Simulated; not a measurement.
# Sc2Cr2O6, PBE: a self-consistent calculation at fixed positions

Program: an electronic-structure code (development build), plane waves with its own PAW datasets. The cell is a known structure type with other elements put in, then strained and with its atoms displaced. It was generated, and needn't be a real material.

## Input

Lengths are in Å, energies in eV and positions fractional. Keys for the starting density, mixing and convergence are left out.

```yaml
crystal:
  lattice:
    - [2.688161, 4.528785, -0.216146]
    - [-2.547383, 4.447507, 0.005019]
    - [-0.244625, -3.101056, 4.667372]
  atoms:
    - { symbol: Sc, position: [0.179141, 0.217384, 0.631638] }
    - { symbol: Sc, position: [0.704178, 0.713199, 0.125966] }
    - { symbol: Cr, position: [0.987702, 0.000111, 0.993517] }
    - { symbol: Cr, position: [0.491207, 0.503908, 0.4883] }
    - { symbol: O, position: [0.108227, 0.408455, 0.303584] }
    - { symbol: O, position: [0.795375, 0.11459, 0.304476] }
    - { symbol: O, position: [0.40908, 0.801772, 0.32053] }
    - { symbol: O, position: [0.281802, 0.917174, 0.816636] }
    - { symbol: O, position: [0.895529, 0.632543, 0.814616] }
    - { symbol: O, position: [0.631522, 0.302792, 0.816308] }
kpoints:
  mp_grid: { grid: [4, 4, 4], shift: [0.0, 0.5, 0.0] }
magnetization:
  spin_polarized: true
  magnetic_field: -6.25
scf:
  occupations: { method: gaussian, width: 0.2304 }
hamiltonian:
  pseudopotentials: { kind: paw }
  xc: pbe
basis:
  ecutwfc: 420
```

## Result

- Free energy: -14443.0196 eV per cell, -1444.3020 eV per atom (its zero depends on the PAW datasets)
- Energy extrapolated to zero smearing: -14443.0192 eV per cell
- Valence electrons: 86
- k-points at the start of the run: 32
- Spin: collinear
- Total spin moment of the cell: about -6.0 μB

Electrons near each atom are the smooth valence density's integral over a sphere (radii in Å: Sc 1.40, Cr 1.40, O 0.95). The spheres may overlap, only waves up to 11 Å⁻¹ are summed, and the values aren't ionic charges. The spin moments are the program's own, from other spheres that don't overlap.

| Atom | Electrons | Spin moment, μB |
|---|---|---|
| Sc 1 | 10.17 | -0.03 |
| Sc 2 | 10.30 | -0.02 |
| Cr 3 | 14.03 | -2.22 |
| Cr 4 | 13.77 | -2.34 |
| O 5 | 5.78 | -0.02 |
| O 6 | 5.76 | 0.01 |
| O 7 | 5.73 | -0.02 |
| O 8 | 5.75 | 0.01 |
| O 9 | 5.77 | -0.02 |
| O 10 | 5.77 | -0.03 |

Long-wave Fourier components of the smooth valence density, as its integral over the cell times exp(-iG·r), in electrons:

| h k l | d, Å | Re | Im |
|---|---|---|---|
| 0 0 1 | 4.581 | 0.84 | -0.41 |
| 1 1 -1 | 4.320 | -1.38 | 0.56 |
| 0 1 0 | 4.302 | 0.33 | 0.42 |
| 1 0 0 | 4.214 | 1.85 | 1.51 |
| 1 0 -1 | 3.985 | 9.96 | 9.04 |
| 1 1 0 | 3.679 | 10.3 | -10.5 |
| 0 1 -1 | 3.658 | 10.1 | 8.26 |
| 1 1 -2 | 2.789 | 21.1 | -10.4 |
| 0 1 1 | 2.788 | 21.2 | 9.74 |
| 1 0 1 | 2.627 | 19.3 | 12.0 |
| 2 1 -1 | 2.626 | 16.1 | 3.40 |
| 1 -1 0 | 2.610 | 16.6 | 2.38 |
| 1 2 -1 | 2.563 | 15.4 | 1.62 |
| 1 0 -2 | 2.462 | -1.22 | 1.40 |

This state isn't known to be the ground state.
